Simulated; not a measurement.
# Co2S8Mo6, r2SCAN: a self-consistent calculation at fixed positions

Program: an electronic-structure code (development build), plane waves with its own PAW datasets. The cell is a known structure type with other elements put in, then strained and with its atoms displaced. It was generated, and needn't be a real material.

## Input

Lengths are in Å, energies in eV and positions fractional. Keys for the starting density, mixing and convergence are left out.

```yaml
crystal:
  lattice:
    - [6.668504, -0.010984, -0.022419]
    - [-0.164844, 6.564731, 0.050104]
    - [-0.873518, -0.650456, 6.566796]
  atoms:
    - { symbol: Co, position: [0.088407, 0.970143, 0.85058] }
    - { symbol: Co, position: [0.911225, 0.993757, 0.130502] }
    - { symbol: S, position: [0.090253, 0.735685, 0.36938] }
    - { symbol: S, position: [0.890364, 0.271084, 0.663849] }
    - { symbol: S, position: [0.200759, 0.17577, 0.18079] }
    - { symbol: S, position: [0.791584, 0.81154, 0.807138] }
    - { symbol: S, position: [0.400407, 0.134556, 0.717868] }
    - { symbol: S, position: [0.618055, 0.869196, 0.259932] }
    - { symbol: S, position: [0.711567, 0.366125, 0.135121] }
    - { symbol: S, position: [0.262247, 0.631322, 0.863311] }
    - { symbol: Mo, position: [0.22474, 0.429869, 0.545743] }
    - { symbol: Mo, position: [0.763079, 0.590861, 0.471865] }
    - { symbol: Mo, position: [0.403345, 0.53051, 0.240614] }
    - { symbol: Mo, position: [0.613957, 0.455353, 0.799933] }
    - { symbol: Mo, position: [0.532581, 0.221647, 0.402677] }
    - { symbol: Mo, position: [0.444597, 0.763615, 0.599159] }
kpoints:
  mp_grid: { grid: [3, 3, 3], shift: [0.0, 0.0, 0.5] }
magnetization:
  spin_polarized: false
scf:
  occupations: { method: fermi_dirac }
  lower_state_search: "off"
hamiltonian:
  pseudopotentials: { kind: paw }
  xc: r2scan
basis:
  ecutwfc: 500
```

## Result

- Free energy: -47321.7476 eV per cell, -2957.6092 eV per atom (its zero depends on the PAW datasets)
- Energy extrapolated to zero smearing: -47321.5367 eV per cell
- Valence electrons: 166
- k-points at the start of the run: 14
- Spin: not polarised

Electrons near each atom are the smooth valence density's integral over a sphere (radii in Å: Co 1.39, S 1.32, Mo 1.40). The spheres may overlap, only waves up to 11 Å⁻¹ are summed, and the values aren't ionic charges.

| Atom | Electrons |
|---|---|
| Co 1 | 16.51 |
| Co 2 | 16.56 |
| S 3 | 5.38 |
| S 4 | 5.36 |
| S 5 | 5.45 |
| S 6 | 5.55 |
| S 7 | 5.51 |
| S 8 | 5.45 |
| S 9 | 5.54 |
| S 10 | 5.48 |
| Mo 11 | 12.82 |
| Mo 12 | 12.77 |
| Mo 13 | 12.83 |
| Mo 14 | 12.76 |
| Mo 15 | 12.80 |
| Mo 16 | 12.83 |

Long-wave Fourier components of the smooth valence density, as its integral over the cell times exp(-iG·r), in electrons:

| h k l | d, Å | Re | Im |
|---|---|---|---|
| 1 0 0 | 6.603 | -11.2 | 0.40 |
| 0 0 1 | 6.569 | -15.7 | 2.75 |
| 0 1 0 | 6.537 | -7.31 | 4.11 |
| 1 0 -1 | 5.014 | 17.1 | 0.72 |
| 0 1 -1 | 4.861 | 34.5 | 0.05 |
| 1 -1 0 | 4.739 | 33.8 | -4.37 |
| 1 1 0 | 4.558 | 32.4 | 4.45 |
| 0 1 1 | 4.435 | 22.1 | -1.32 |
| 1 0 1 | 4.367 | 31.2 | 6.17 |
| 1 1 -1 | 4.058 | 6.66 | -2.22 |
| 1 -1 -1 | 3.903 | 7.52 | 1.46 |
| 1 -1 1 | 3.785 | 28.3 | -6.17 |
| 1 1 1 | 3.494 | 46.2 | 2.54 |
| 2 0 0 | 3.301 | 6.16 | -0.71 |

This state isn't known to be the ground state.
